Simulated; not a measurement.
# Rb2O2Co, PBE: a self-consistent calculation at fixed positions

Program: an electronic-structure code (development build), plane waves with its own PAW datasets. The cell is a known structure type with other elements put in, at an estimated volume. It was generated, and needn't be a real material.

## Input

Lengths are in Å, energies in eV and positions fractional. Keys for the starting density, mixing and convergence are left out.

```yaml
crystal:
  lattice:
    - [0.0, 4.22926, 0.0]
    - [4.22926, 0.0, 0.0]
    - [2.11463, 2.11463, -6.67281]
  atoms:
    - { symbol: Rb, position: [0.3451, 0.3451, 0.3098] }
    - { symbol: Rb, position: [0.6549, 0.6549, 0.6902] }
    - { symbol: O, position: [0.1273, 0.1273, 0.7454] }
    - { symbol: O, position: [0.8727, 0.8727, 0.2546] }
    - { symbol: Co, position: [0.0, 0.0, 0.0] }
kpoints:
  mp_grid: { grid: [5, 5, 3], shift: [0.5, 0.5, 0.5] }
magnetization:
  spin_polarized: false
scf:
  occupations: { method: fermi_dirac }
  lower_state_search: "off"
hamiltonian:
  pseudopotentials: { kind: paw }
  xc: pbe
basis:
  ecutwfc: 420
```

## Result

- Free energy: -12795.6578 eV per cell, -2559.1316 eV per atom (its zero depends on the PAW datasets)
- Energy extrapolated to zero smearing: -12795.5337 eV per cell
- Valence electrons: 47
- k-points at the start of the run: 24
- Spin: not polarised

Electrons near each atom are the smooth valence density's integral over a sphere (radii in Å: Rb 1.40, O 0.95, Co 1.39). The spheres may overlap, only waves up to 11 Å⁻¹ are summed, and the values aren't ionic charges.

| Atom | Electrons |
|---|---|
| Rb 1 | 7.47 |
| Rb 2 | 7.47 |
| O 3 | 5.61 |
| O 4 | 5.61 |
| Co 5 | 17.70 |

Long-wave Fourier components of the smooth valence density, as its integral over the cell times exp(-iG·r), in electrons:

| h k l | d, Å | Re | Im |
|---|---|---|---|
| 0 0 1 | 6.673 | 10.1 | 0.00 |
| 0 1 0 | 4.032 | 15.1 | 0.00 |
| 0 1 1 | 4.032 | 15.1 | 0.00 |
| 1 0 0 | 4.032 | 15.1 | 0.00 |
| 1 0 1 | 4.032 | 15.1 | 0.00 |
| 0 0 2 | 3.336 | -3.30 | 0.00 |
| 0 1 2 | 3.065 | 14.3 | 0.00 |
| 0 1 -1 | 3.065 | 14.3 | 0.00 |
| 1 0 2 | 3.065 | 14.3 | 0.00 |
| 1 0 -1 | 3.065 | 14.3 | 0.00 |
| 1 1 1 | 2.990 | 29.7 | 0.00 |
| 1 -1 0 | 2.990 | 29.7 | 0.00 |
| 1 1 0 | 2.729 | 8.76 | 0.00 |
| 1 1 2 | 2.729 | 8.76 | 0.00 |

This state isn't known to be the ground state.
